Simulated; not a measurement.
# I2Am2O2, PBEsol with spin-orbit coupling: a self-consistent calculation at fixed positions

Program: an electronic-structure code (development build), plane waves with its own PAW datasets. The cell matches entry 4031506 of the Crystallography Open Database, at 1.037 times its volume per atom.

## Input

Lengths are in Å, energies in eV and positions fractional. Keys for the starting density, mixing and convergence are left out.

```yaml
crystal:
  lattice:
    - [4.060391, 0.0, 0.0]
    - [0.0, 4.060391, 0.0]
    - [0.0, 0.0, 9.317337]
  atoms:
    - { symbol: I, position: [0.25, 0.25, 0.649] }
    - { symbol: I, position: [0.75, 0.75, 0.351] }
    - { symbol: Am, position: [0.25, 0.25, 0.206] }
    - { symbol: Am, position: [0.75, 0.75, 0.794] }
    - { symbol: O, position: [0.75, 0.25, 0.0] }
    - { symbol: O, position: [0.25, 0.75, 0.0] }
kpoints:
  mp_grid: { grid: [5, 5, 2], shift: [0.0, 0.0, 0.0] }
magnetization:
  noncollinear: true
  spin_orbit: true
scf:
  occupations: { method: fermi_dirac }
hamiltonian:
  pseudopotentials: { kind: paw_fr }
  xc: pbesol
basis:
  ecutwfc: 420
```

## Result

- Free energy: -47033.5397 eV per cell, -7838.9233 eV per atom (its zero depends on the PAW datasets)
- Energy extrapolated to zero smearing: -47033.4344 eV per cell
- Valence electrons: 80
- k-points at the start of the run: 12
- Spin: spinor wavefunctions, with every site's spin moment under 0.01 μB

Electrons near each atom are the smooth valence density's integral over a sphere (radii in Å: I 1.40, Am 1.40, O 0.95). The spheres may overlap, only waves up to 11 Å⁻¹ are summed, and the values aren't ionic charges.

| Atom | Electrons |
|---|---|
| I 1 | 15.18 |
| I 2 | 15.18 |
| Am 3 | 14.12 |
| Am 4 | 14.12 |
| O 5 | 5.37 |
| O 6 | 5.37 |

Long-wave Fourier components of the smooth valence density, as the integral over the cell of the density times exp(-iG·r), in electrons:

| h k l | d, Å | Re | Im |
|---|---|---|---|
| 0 0 1 | 9.317 | 1.49 | 0.00 |
| 0 0 2 | 4.659 | -17.8 | 0.00 |
| 0 1 1 | 3.722 | -1.04 | 0.00 |
| 0 1 -1 | 3.722 | 1.04 | 0.00 |
| 1 0 1 | 3.722 | -1.04 | 0.00 |
| 1 0 -1 | 3.722 | 1.04 | 0.00 |
| 0 0 3 | 3.106 | 15.9 | 0.00 |
| 0 1 2 | 3.061 | -28.8 | 0.00 |
| 0 1 -2 | 3.061 | 28.8 | 0.00 |
| 1 0 2 | 3.061 | -28.8 | 0.00 |
| 1 0 -2 | 3.061 | 28.8 | 0.00 |
| 1 1 0 | 2.871 | -27.1 | 0.00 |
| 1 -1 0 | 2.871 | 27.1 | 0.00 |
| 1 1 1 | 2.744 | 15.1 | 0.00 |

A later search on this cell and these settings reached a state 653 meV per atom lower, so the state above isn't the ground state. An open f shell has many self-consistent states, and a run often ends in a higher one.
